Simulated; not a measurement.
# Si4Nb4Ir4, PBE: a self-consistent calculation at fixed positions

Program: an electronic-structure code (development build), plane waves with its own PAW datasets. The cell is strained, with displaced atoms. It was generated, and needn't be a real material.

## Input

Lengths are in Å, energies in eV and positions fractional. Keys for the starting density, mixing and convergence are left out.

```yaml
crystal:
  lattice:
    - [6.464723, 0.033526, 0.0009]
    - [0.01984, 3.867553, -0.001458]
    - [0.001022, -0.002797, 7.27032]
  atoms:
    - { symbol: Si, position: [0.743481, 0.310504, 0.385251] }
    - { symbol: Si, position: [0.790775, 0.757976, 0.908131] }
    - { symbol: Si, position: [0.24062, 0.220112, 0.125115] }
    - { symbol: Si, position: [0.273888, 0.769057, 0.631651] }
    - { symbol: Nb, position: [0.012197, 0.26441, 0.667851] }
    - { symbol: Nb, position: [0.529905, 0.758997, 0.157873] }
    - { symbol: Nb, position: [0.474459, 0.205299, 0.841887] }
    - { symbol: Nb, position: [0.036389, 0.782592, 0.357521] }
    - { symbol: Ir, position: [0.346641, 0.301956, 0.443953] }
    - { symbol: Ir, position: [0.143079, 0.735967, 0.922895] }
    - { symbol: Ir, position: [0.861287, 0.233346, 0.068373] }
    - { symbol: Ir, position: [0.632079, 0.727683, 0.57054] }
kpoints:
  mp_grid: { grid: [3, 5, 3], shift: [0.0, 0.0, 0.5] }
magnetization:
  spin_polarized: false
scf:
  occupations: { method: fermi_dirac }
  lower_state_search: "off"
hamiltonian:
  pseudopotentials: { kind: paw }
  xc: pbe
basis:
  ecutwfc: 420
```

## Result

- Free energy: -68501.2070 eV per cell, -5708.4339 eV per atom (its zero depends on the PAW datasets)
- Energy extrapolated to zero smearing: -68501.1181 eV per cell
- Valence electrons: 136
- k-points at the start of the run: 23
- Spin: not polarised

Electrons near each atom are the smooth valence density's integral over a sphere (radii in Å: Si 1.40, Nb 1.40, Ir 1.40). The spheres may overlap, only waves up to 11 Å⁻¹ are summed, and the values aren't ionic charges.

| Atom | Electrons |
|---|---|
| Si 1 | 4.09 |
| Si 2 | 4.41 |
| Si 3 | 4.03 |
| Si 4 | 4.61 |
| Nb 5 | 11.43 |
| Nb 6 | 11.37 |
| Nb 7 | 11.37 |
| Nb 8 | 11.38 |
| Ir 9 | 16.35 |
| Ir 10 | 16.44 |
| Ir 11 | 16.39 |
| Ir 12 | 16.27 |

Long-wave Fourier components of the smooth valence density, as the integral over the cell of the density times exp(-iG·r), in electrons:

| h k l | d, Å | Re | Im |
|---|---|---|---|
| 0 0 1 | 7.270 | -0.68 | 2.83 |
| 1 0 0 | 6.465 | 0.68 | -4.65 |
| 1 0 1 | 4.832 | 13.9 | 3.58 |
| 1 0 -1 | 4.830 | 7.26 | 3.40 |
| 0 1 0 | 3.867 | -1.57 | 0.94 |
| 0 0 2 | 3.635 | 19.0 | 0.05 |
| 0 1 -1 | 3.416 | 3.28 | -0.41 |
| 0 1 1 | 3.413 | 9.49 | -1.28 |
| 1 1 0 | 3.334 | 0.36 | -0.15 |
| 1 -1 0 | 3.304 | 2.69 | 3.96 |
| 2 0 0 | 3.232 | 13.5 | -4.51 |
| 1 0 2 | 3.169 | 22.7 | 3.25 |
| 1 0 -2 | 3.168 | -23.2 | -2.60 |
| 1 1 -1 | 3.031 | 18.3 | 5.03 |

This state isn't known to be the ground state.
